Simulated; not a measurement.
# K2S8Ce2Si2, LDA: a self-consistent calculation at fixed positions

Program: an electronic-structure code (development build), plane waves with its own PAW datasets. The cell is a crystal's, with a point defect. It was generated, and needn't be a real material.

## Input

Lengths are in Å, energies in eV and positions fractional. Keys for the starting density, mixing and convergence are left out.

```yaml
crystal:
  lattice:
    - [6.459692, 0.022622, -0.039762]
    - [0.022867, 6.47405, 0.098944]
    - [-2.64015, 0.115155, 8.368128]
  atoms:
    - { symbol: K, position: [0.74158, 0.222886, 0.940551] }
    - { symbol: K, position: [0.294431, 0.707086, 0.066921] }
    - { symbol: S, position: [0.988201, 0.973043, 0.279204] }
    - { symbol: S, position: [0.016181, 0.500738, 0.729587] }
    - { symbol: S, position: [0.985733, 0.019479, 0.690415] }
    - { symbol: S, position: [0.967212, 0.503175, 0.247862] }
    - { symbol: Ce, position: [0.748235, 0.265906, 0.456449] }
    - { symbol: Ce, position: [0.23981, 0.735261, 0.539765] }
    - { symbol: Si, position: [0.222601, 0.235307, 0.313124] }
    - { symbol: S, position: [0.796139, 0.761761, 0.671559] }
    - { symbol: S, position: [0.3869, 0.252882, 0.139316] }
    - { symbol: S, position: [0.576292, 0.750186, 0.826589] }
    - { symbol: S, position: [0.435757, 0.259155, 0.57885] }
    - { symbol: Si, position: [0.611958, 0.760384, 0.432137] }
kpoints:
  mp_grid: { grid: [3, 3, 2], shift: [0.5, 0.0, 0.0] }
magnetization:
  spin_polarized: false
scf:
  occupations: { method: fermi_dirac }
  lower_state_search: "off"
hamiltonian:
  pseudopotentials: { kind: paw }
  xc: lda
total_charge: -2
basis:
  ecutwfc: 420
```

## Result

- Free energy: -23958.9237 eV per cell, -1711.3517 eV per atom (its zero depends on the PAW datasets)
- Energy extrapolated to zero smearing: -23958.6237 eV per cell
- Valence electrons: 100
- k-points at the start of the run: 10
- Spin: not polarised

Electrons near each atom are the smooth valence density's integral over a sphere (radii in Å: K 1.40, S 1.32, Ce 1.40, Si 1.40). The spheres may overlap, only waves up to 11 Å⁻¹ are summed, and the values aren't ionic charges.

| Atom | Electrons |
|---|---|
| K 1 | 7.84 |
| K 2 | 7.87 |
| S 3 | 5.39 |
| S 4 | 5.43 |
| S 5 | 5.57 |
| S 6 | 5.33 |
| Ce 7 | 9.48 |
| Ce 8 | 9.42 |
| Si 9 | 3.73 |
| S 10 | 5.89 |
| S 11 | 5.43 |
| S 12 | 5.37 |
| S 13 | 5.40 |
| Si 14 | 3.58 |

Long-wave Fourier components of the smooth valence density, as its integral over the cell times exp(-iG·r), in electrons:

| h k l | d, Å | Re | Im |
|---|---|---|---|
| 0 0 1 | 8.349 | -14.5 | 2.51 |
| 0 1 0 | 6.472 | -2.26 | 0.31 |
| 1 0 0 | 6.148 | 4.47 | 2.51 |
| 1 0 -1 | 5.888 | 3.66 | -1.06 |
| 0 1 1 | 5.191 | -9.49 | 0.40 |
| 0 1 -1 | 5.042 | 6.76 | -1.60 |
| 1 1 0 | 4.493 | 14.4 | 4.95 |
| 1 -1 0 | 4.422 | -13.0 | 1.76 |
| 1 -1 -1 | 4.369 | 2.49 | 4.67 |
| 1 0 1 | 4.353 | -11.9 | -2.37 |
| 1 1 -1 | 4.342 | -1.87 | 0.28 |
| 0 0 2 | 4.174 | 3.79 | -6.59 |
| 1 0 -2 | 4.085 | 1.12 | -1.17 |
| 1 1 1 | 3.658 | -0.20 | -2.93 |

This state isn't known to be the ground state.
